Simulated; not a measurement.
# F11Hf2WNa, a composed functional: a self-consistent calculation at fixed positions

Program: an electronic-structure code (development build), plane waves with its own PAW datasets. The cell is a known structure type with other elements put in, at an estimated volume. It was generated, and needn't be a real material.

## Input

Lengths are in Å, energies in eV and positions fractional. Keys for the starting density, mixing and convergence are left out.

```yaml
crystal:
  lattice:
    - [4.511493, 3.349059, 0.0]
    - [4.511493, -3.349059, 0.0]
    - [3.372714, 0.0, -6.884564]
  atoms:
    - { symbol: F, position: [0.26589, 0.26589, 0.89111] }
    - { symbol: F, position: [0.73411, 0.73411, 0.10889] }
    - { symbol: Hf, position: [0.50282, 0.50282, 0.7662] }
    - { symbol: Hf, position: [0.49718, 0.49718, 0.2338] }
    - { symbol: W, position: [0.0, 0.0, 0.5], spin: 1.0 }
    - { symbol: F, position: [0.5, 0.5, 0.5] }
    - { symbol: F, position: [0.22143, 0.80249, 0.69197] }
    - { symbol: F, position: [0.19751, 0.77857, 0.30803] }
    - { symbol: F, position: [0.77857, 0.19751, 0.30803] }
    - { symbol: F, position: [0.80249, 0.22143, 0.69197] }
    - { symbol: F, position: [0.33117, 0.66883, 0.0] }
    - { symbol: F, position: [0.66883, 0.33117, 0.0] }
    - { symbol: Na, position: [0.0, 0.0, 0.0] }
    - { symbol: F, position: [0.25288, 0.25288, 0.35132] }
    - { symbol: F, position: [0.74712, 0.74712, 0.64868] }
kpoints:
  mp_grid: { grid: [4, 4, 3], shift: [0.5, 0.5, 0.5] }
magnetization:
  spin_polarized: true
scf:
  occupations: { method: fermi_dirac }
hamiltonian:
  pseudopotentials: { kind: paw }
  xc:
    exchange: { pbe: { weight: 1.0, kappa: 0.532, mu: 0.1391 } }
    correlation: pbesol
basis:
  ecutwfc: 420
```

## Result

- Free energy: -51811.3453 eV per cell, -3454.0897 eV per atom (its zero depends on the PAW datasets)
- Energy extrapolated to zero smearing: -51811.2869 eV per cell
- Valence electrons: 152
- k-points at the start of the run: 16
- Spin: collinear
- Total spin moment of the cell: about 1.9 μB

Electrons near each atom are the smooth valence density's integral over a sphere (radii in Å: F 0.96, Hf 1.40, W 1.40, Na 1.40). The spheres may overlap, only waves up to 11 Å⁻¹ are summed, and the values aren't ionic charges. The spin moments are the program's own, from other spheres that don't overlap.

| Atom | Electrons | Spin moment, μB |
|---|---|---|
| F 1 | 6.76 | 0.00 |
| F 2 | 6.76 | 0.00 |
| Hf 3 | 24.69 | -0.02 |
| Hf 4 | 24.69 | -0.02 |
| W 5 | 12.69 | 0.99 |
| F 6 | 6.79 | 0.00 |
| F 7 | 6.77 | 0.03 |
| F 8 | 6.77 | 0.03 |
| F 9 | 6.77 | 0.03 |
| F 10 | 6.77 | 0.03 |
| F 11 | 6.78 | 0.00 |
| F 12 | 6.78 | 0.00 |
| Na 13 | 8.46 | 0.00 |
| F 14 | 6.78 | 0.02 |
| F 15 | 6.78 | 0.02 |

Long-wave Fourier components of the smooth valence density, as its integral over the cell times exp(-iG·r), in electrons:

| h k l | d, Å | Re | Im |
|---|---|---|---|
| 0 0 1 | 6.885 | 0.60 | 0.00 |
| 0 1 0 | 5.163 | -33.0 | 0.00 |
| 1 0 0 | 5.163 | -33.0 | 0.00 |
| 0 1 1 | 4.831 | -12.7 | 0.00 |
| 1 0 1 | 4.831 | -12.7 | 0.00 |
| 1 1 1 | 4.451 | 0.74 | 0.00 |
| 1 1 0 | 4.051 | 75.4 | 0.00 |
| 0 1 -1 | 3.666 | -6.12 | 0.00 |
| 1 0 -1 | 3.666 | -6.12 | 0.00 |
| 1 1 2 | 3.487 | -24.7 | 0.00 |
| 0 0 2 | 3.442 | -22.1 | 0.00 |
| 1 -1 0 | 3.349 | 54.7 | 0.00 |
| 0 1 2 | 3.326 | 57.1 | 0.00 |
| 1 0 2 | 3.326 | 57.1 | 0.00 |

This state isn't known to be the ground state.
